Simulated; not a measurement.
# VPd, PBE: a self-consistent calculation at fixed positions

Program: an electronic-structure code (development build), plane waves with its own PAW datasets. The system is an isolated atom, molecule or cluster in a periodic box.

## Input

Lengths are in Å, energies in eV and positions fractional. Keys for the starting density, mixing and convergence are left out.

```yaml
crystal:
  lattice:
    - [6.591321, 0.0, 0.0]
    - [0.0, 7.451067, 0.0]
    - [0.0, 0.0, 8.520572]
  atoms:
    - { symbol: V, position: [0.729548, 0.991439, 0.194597] }
    - { symbol: Pd, position: [0.768645, 0.831219, 0.506013] }
kpoints:
  mp_grid: { grid: [1, 1, 1], shift: [0.0, 0.0, 0.0] }
magnetization:
  spin_polarized: false
scf:
  occupations: { method: fermi_dirac }
  lower_state_search: "off"
hamiltonian:
  pseudopotentials: { kind: paw }
  xc: pbe
basis:
  ecutwfc: 420
```

## Result

- Free energy: -9876.3014 eV per cell, -4938.1507 eV per atom (its zero depends on the PAW datasets)
- Energy extrapolated to zero smearing: -9875.9973 eV per cell
- Valence electrons: 31
- k-points at the start of the run: 1
- Spin: not polarised

Electrons near each atom are the smooth valence density's integral over a sphere (radii in Å: V 1.40, Pd 1.40). The spheres may overlap, only waves up to 11 Å⁻¹ are summed, and the values aren't ionic charges.

| Atom | Electrons |
|---|---|
| V 1 | 11.43 |
| Pd 2 | 16.90 |

Long-wave Fourier components of the smooth valence density, as its integral over the cell times exp(-iG·r), in electrons:

| h k l | d, Å | Re | Im |
|---|---|---|---|
| 0 0 1 | 8.521 | -13.1 | -10.8 |
| 0 1 0 | 7.451 | 19.9 | 15.2 |
| 1 0 0 | 6.591 | 0.45 | 27.5 |
| 0 1 1 | 5.609 | -3.90 | -23.6 |
| 0 1 -1 | 5.609 | -4.32 | -3.44 |
| 1 0 1 | 5.213 | 7.29 | -10.4 |
| 1 0 -1 | 5.213 | -11.8 | -13.1 |
| 1 1 0 | 4.937 | -14.2 | 19.3 |
| 1 -1 0 | 4.937 | 13.2 | 16.4 |
| 1 1 1 | 4.272 | 19.9 | -3.80 |
| 1 1 -1 | 4.272 | 2.02 | -6.53 |
| 1 -1 1 | 4.272 | -4.29 | -1.15 |
| 1 -1 -1 | 4.272 | -22.7 | -3.29 |
| 0 0 2 | 4.260 | 6.60 | -7.19 |

This state isn't known to be the ground state.
